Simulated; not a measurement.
# Tl3Y3Mg3, PBE: a self-consistent calculation at fixed positions

Program: an electronic-structure code (development build), plane waves with its own PAW datasets. The cell is strained, with displaced atoms. It was generated, and needn't be a real material.

## Input

Lengths are in Å, energies in eV and positions fractional. Keys for the starting density, mixing and convergence are left out.

```yaml
crystal:
  lattice:
    - [3.596883, 6.553972, -0.017598]
    - [-3.654584, 6.587285, 0.077948]
    - [-0.058543, 0.021349, 4.592762]
  atoms:
    - { symbol: Tl, position: [0.3548, 0.339588, 0.508855] }
    - { symbol: Tl, position: [0.66605, 0.671547, 0.521902] }
    - { symbol: "Y", position: [0.55034, 0.407819, 0.998122] }
    - { symbol: "Y", position: [0.470036, 0.996473, 0.001753] }
    - { symbol: "Y", position: [0.990685, 0.564185, 0.99338] }
    - { symbol: Tl, position: [0.01155, 0.992756, 0.988864] }
    - { symbol: Mg, position: [0.240718, 0.766076, 0.481993] }
    - { symbol: Mg, position: [0.769705, 0.008776, 0.523767] }
    - { symbol: Mg, position: [0.005773, 0.241951, 0.516792] }
kpoints:
  mp_grid: { grid: [3, 3, 4], shift: [0.5, 0.0, 0.5] }
magnetization:
  spin_polarized: false
scf:
  occupations: { method: fermi_dirac, width: 0.1178 }
  lower_state_search: "off"
hamiltonian:
  pseudopotentials: { kind: paw }
  xc: pbe
basis:
  ecutwfc: 420
```

## Result

- Free energy: -51652.1601 eV per cell, -5739.1289 eV per atom (its zero depends on the PAW datasets)
- Energy extrapolated to zero smearing: -51652.1066 eV per cell
- Valence electrons: 102
- k-points at the start of the run: 18
- Spin: not polarised

Electrons near each atom are the smooth valence density's integral over a sphere (radii in Å: Tl 1.40, Y 1.40, Mg 1.40). The spheres may overlap, only waves up to 11 Å⁻¹ are summed, and the values aren't ionic charges.

| Atom | Electrons |
|---|---|
| Tl 1 | 11.62 |
| Tl 2 | 11.54 |
| Y 3 | 8.89 |
| Y 4 | 8.85 |
| Y 5 | 8.83 |
| Tl 6 | 11.52 |
| Mg 7 | 9.04 |
| Mg 8 | 9.08 |
| Mg 9 | 8.98 |

Long-wave Fourier components of the smooth valence density, as the integral over the cell of the density times exp(-iG·r), in electrons:

| h k l | d, Å | Re | Im |
|---|---|---|---|
| 1 1 0 | 6.570 | 3.60 | 3.69 |
| 0 1 0 | 6.371 | 3.42 | -0.82 |
| 1 0 0 | 6.324 | 0.87 | 1.28 |
| 0 0 1 | 4.591 | -11.7 | 4.09 |
| 1 1 1 | 3.780 | 0.54 | 1.07 |
| 0 1 1 | 3.774 | 4.35 | 0.23 |
| 1 2 0 | 3.764 | 14.9 | 1.80 |
| 1 0 -1 | 3.748 | 5.37 | -0.53 |
| 1 1 -1 | 3.748 | 0.35 | 2.98 |
| 2 1 0 | 3.734 | 11.0 | -12.2 |
| 1 0 1 | 3.684 | -0.05 | 1.26 |
| 0 1 -1 | 3.678 | 2.10 | -0.78 |
| 1 -1 0 | 3.625 | 10.6 | 3.81 |
| 2 2 0 | 3.285 | 5.99 | 4.82 |

This state isn't known to be the ground state.
